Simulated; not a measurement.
# Pr2Si3BOs4, PBE: a self-consistent calculation at fixed positions

Program: an electronic-structure code (development build), plane waves with its own PAW datasets. The cell is a crystal's, with a point defect. It was generated, and needn't be a real material.

## Input

Lengths are in Å, energies in eV and positions fractional. Keys for the starting density, mixing and convergence are left out.

```yaml
crystal:
  lattice:
    - [-2.013736, 6.03614, 4.775381]
    - [4.02501, -0.001303, 0.000609]
    - [2.011129, 2.015336, -4.780632]
  atoms:
    - { symbol: Pr, position: [0.003114, 0.018975, 0.994854] }
    - { symbol: Pr, position: [0.503346, 0.02117, 0.514579] }
    - { symbol: Si, position: [0.172829, 0.369596, 0.424909] }
    - { symbol: Si, position: [0.698779, 0.39339, 0.948141] }
    - { symbol: B, position: [0.322616, 0.671814, 0.067243] }
    - { symbol: Si, position: [0.816083, 0.603924, 0.555735] }
    - { symbol: Os, position: [0.371046, 0.237592, 0.871957] }
    - { symbol: Os, position: [0.891465, 0.254261, 0.354966] }
    - { symbol: Os, position: [0.115893, 0.739898, 0.639328] }
    - { symbol: Os, position: [0.613822, 0.768413, 0.101324] }
kpoints:
  mp_grid: { grid: [3, 5, 4], shift: [0.5, 0.0, 0.5] }
magnetization:
  spin_polarized: false
scf:
  occupations: { method: fermi_dirac }
  lower_state_search: "off"
hamiltonian:
  pseudopotentials: { kind: paw }
  xc: pbe
basis:
  ecutwfc: 420
```

## Result

- Free energy: -61473.8792 eV per cell, -6147.3879 eV per atom (its zero depends on the PAW datasets)
- Energy extrapolated to zero smearing: -61473.5540 eV per cell
- Valence electrons: 105
- k-points at the start of the run: 30
- Spin: not polarised

Electrons near each atom are the smooth valence density's integral over a sphere (radii in Å: Pr 1.40, Si 1.40, B 1.15, Os 1.40). The spheres may overlap, only waves up to 11 Å⁻¹ are summed, and the values aren't ionic charges.

| Atom | Electrons |
|---|---|
| Pr 1 | 10.60 |
| Pr 2 | 10.53 |
| Si 3 | 4.56 |
| Si 4 | 4.51 |
| B 5 | 2.86 |
| Si 6 | 4.34 |
| Os 7 | 15.13 |
| Os 8 | 15.55 |
| Os 9 | 15.30 |
| Os 10 | 15.27 |

Long-wave Fourier components of the smooth valence density, as its integral over the cell times exp(-iG·r), in electrons:

| h k l | d, Å | Re | Im |
|---|---|---|---|
| 1 0 0 | 7.417 | 1.82 | -0.64 |
| 0 0 1 | 5.000 | 3.00 | 2.10 |
| 1 0 -1 | 4.780 | -32.5 | 2.42 |
| 1 0 1 | 3.712 | 8.10 | -0.97 |
| 0 1 0 | 3.710 | 10.7 | -1.67 |
| 1 -1 -1 | 3.709 | 5.11 | 1.95 |
| 2 0 0 | 3.708 | 14.4 | -0.47 |
| 1 -1 0 | 3.539 | -2.06 | 1.22 |
| 0 1 1 | 3.537 | 0.01 | 1.98 |
| 2 0 -1 | 3.452 | -3.91 | 0.81 |
| 2 -1 -1 | 3.134 | -2.22 | -1.44 |
| 1 1 0 | 3.134 | -2.55 | -1.33 |
| 2 -1 0 | 2.847 | -19.8 | 0.21 |
| 1 1 1 | 2.845 | -20.4 | -4.43 |

This state isn't known to be the ground state.
